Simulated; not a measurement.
# ZnCl2, revPBE0: a self-consistent calculation at fixed positions

Program: an electronic-structure code (development build), plane waves with its own PAW datasets. The cell is a known structure type with other elements put in, at an estimated volume. It was generated, and needn't be a real material.

## Input

Lengths are in Å, energies in eV and positions fractional. Keys for the starting density, mixing and convergence are left out.

```yaml
crystal:
  lattice:
    - [3.800546, 0.0, 0.0]
    - [-1.900273, 3.29137, 0.0]
    - [0.0, -2.194243, 6.053078]
  atoms:
    - { symbol: Zn, position: [0.0, 0.0, 0.0] }
    - { symbol: Cl, position: [0.25, 0.5, 0.75] }
    - { symbol: Cl, position: [0.75, 0.5, 0.25] }
kpoints:
  mp_grid: { grid: [3, 4, 2], shift: [0, 0, 0] }
magnetization:
  spin_polarized: false
scf:
  occupations: { method: fermi_dirac, width: 0.1251 }
hamiltonian:
  pseudopotentials: { kind: paw }
  xc: revpbe0
basis:
  ecutwfc: 420
```

## Result

The hybrid ran on the mesh above. Its free energy and density were then corrected to a 6×6×3 mesh, by adding the change that a revPBE run showed between the two meshes.

- Free energy: -5489.8240 eV per cell, -1829.9413 eV per atom (its zero depends on the PAW datasets)
- Valence electrons: 26
- k-points at the start of the run: 14
- Spin: not polarised

Electrons near each atom are the smooth valence density's integral over a sphere (radii in Å: Zn 1.40, Cl 1.28). The spheres may overlap, only waves up to 11 Å⁻¹ are summed, and the values aren't ionic charges.

| Atom | Electrons |
|---|---|
| Zn 1 | 10.70 |
| Cl 2 | 6.17 |
| Cl 3 | 6.17 |

Long-wave Fourier components of the smooth valence density, as the integral over the cell of the density times exp(-iG·r), in electrons:

| h k l | d, Å | Re | Im |
|---|---|---|---|
| 0 0 1 | 6.053 | 10.6 | 0.00 |
| 1 0 0 | 3.239 | 8.62 | 0.00 |
| 1 -1 0 | 3.239 | 8.62 | 0.00 |
| 0 1 -1 | 3.239 | 8.62 | 0.00 |
| 0 1 0 | 3.094 | 1.14 | 0.00 |
| 1 0 -1 | 3.094 | 1.14 | 0.00 |
| 1 -1 1 | 3.094 | 1.14 | 0.00 |
| 0 0 2 | 3.026 | 1.33 | 0.00 |
| 0 1 -2 | 2.665 | 13.6 | 0.00 |
| 1 0 1 | 2.665 | 13.6 | 0.00 |
| 1 -1 -1 | 2.665 | 13.6 | 0.00 |
| 0 1 1 | 2.439 | 7.34 | 0.00 |
| 1 0 -2 | 2.439 | 7.34 | 0.00 |
| 1 -1 2 | 2.439 | 7.34 | 0.00 |

This state isn't known to be the ground state.
